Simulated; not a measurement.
# Bi2Mo2O8, r2SCAN with spin-orbit coupling: a self-consistent calculation at fixed positions

Program: an electronic-structure code (development build), plane waves with its own PAW datasets. The cell is a known structure type with other elements put in, at an estimated volume. It was generated, and needn't be a real material.

## Input

Lengths are in Å, energies in eV and positions fractional. Keys for the starting density, mixing and convergence are left out.

```yaml
crystal:
  lattice:
    - [0.0, 5.520445, 0.0]
    - [5.520445, 0.0, 0.0]
    - [2.760223, 2.760223, -6.1498]
  atoms:
    - { symbol: Bi, position: [0.625, 0.875, 0.25] }
    - { symbol: Bi, position: [0.375, 0.125, 0.75] }
    - { symbol: Mo, position: [0.875, 0.625, 0.75] }
    - { symbol: Mo, position: [0.125, 0.375, 0.25] }
    - { symbol: O, position: [0.6581, 0.3095, 0.9118] }
    - { symbol: O, position: [0.8095, 0.4301, 0.4118] }
    - { symbol: O, position: [0.9301, 0.7787, 0.9118] }
    - { symbol: O, position: [0.2787, 0.1581, 0.4118] }
    - { symbol: O, position: [0.3419, 0.6905, 0.0882] }
    - { symbol: O, position: [0.1905, 0.5699, 0.5882] }
    - { symbol: O, position: [0.0699, 0.2213, 0.0882] }
    - { symbol: O, position: [0.7213, 0.8419, 0.5882] }
kpoints:
  mp_grid: { grid: [4, 4, 3], shift: [0.0, 0.0, 0.0] }
magnetization:
  noncollinear: true
  spin_orbit: true
scf:
  occupations: { method: fermi_dirac, width: 0.1192 }
hamiltonian:
  pseudopotentials: { kind: paw_fr }
  xc: r2scan
basis:
  ecutwfc: 500
```

## Result

- Free energy: -39225.8713 eV per cell, -3268.8226 eV per atom (its zero depends on the PAW datasets)
- Energy extrapolated to zero smearing: -39225.7421 eV per cell
- Valence electrons: 106
- k-points at the start of the run: 26
- Spin: spinor wavefunctions, with every site's spin moment under 0.01 μB

Electrons near each atom are the smooth valence density's integral over a sphere (radii in Å: Bi 1.40, Mo 1.40, O 0.95). The spheres may overlap, only waves up to 11 Å⁻¹ are summed, and the values aren't ionic charges.

| Atom | Electrons |
|---|---|
| Bi 1 | 12.48 |
| Bi 2 | 12.48 |
| Mo 3 | 14.07 |
| Mo 4 | 14.07 |
| O 5 | 5.71 |
| O 6 | 5.71 |
| O 7 | 5.71 |
| O 8 | 5.71 |
| O 9 | 5.71 |
| O 10 | 5.71 |
| O 11 | 5.71 |
| O 12 | 5.71 |

Long-wave Fourier components of the smooth valence density, as its integral over the cell times exp(-iG·r), in electrons:

| h k l | d, Å | Re | Im |
|---|---|---|---|
| 0 1 0 | 5.036 | -5.06 | 0.00 |
| 0 1 1 | 5.036 | -5.06 | 0.00 |
| 1 0 0 | 5.036 | 5.06 | 0.00 |
| 1 0 1 | 5.036 | -5.06 | 0.00 |
| 1 -1 1 | 3.296 | 34.7 | 0.00 |
| 1 -1 -1 | 3.296 | -34.7 | 0.00 |
| 1 1 0 | 3.296 | -34.7 | 0.00 |
| 1 1 2 | 3.296 | 34.7 | 0.00 |
| 0 1 2 | 3.291 | 7.34 | 0.00 |
| 0 1 -1 | 3.291 | 7.34 | 0.00 |
| 1 0 2 | 3.291 | -7.34 | 0.00 |
| 1 0 -1 | 3.291 | 7.34 | 0.00 |
| 0 0 2 | 3.075 | -15.3 | 0.00 |
| 0 2 1 | 2.760 | 9.24 | 0.00 |

This state isn't known to be the ground state.
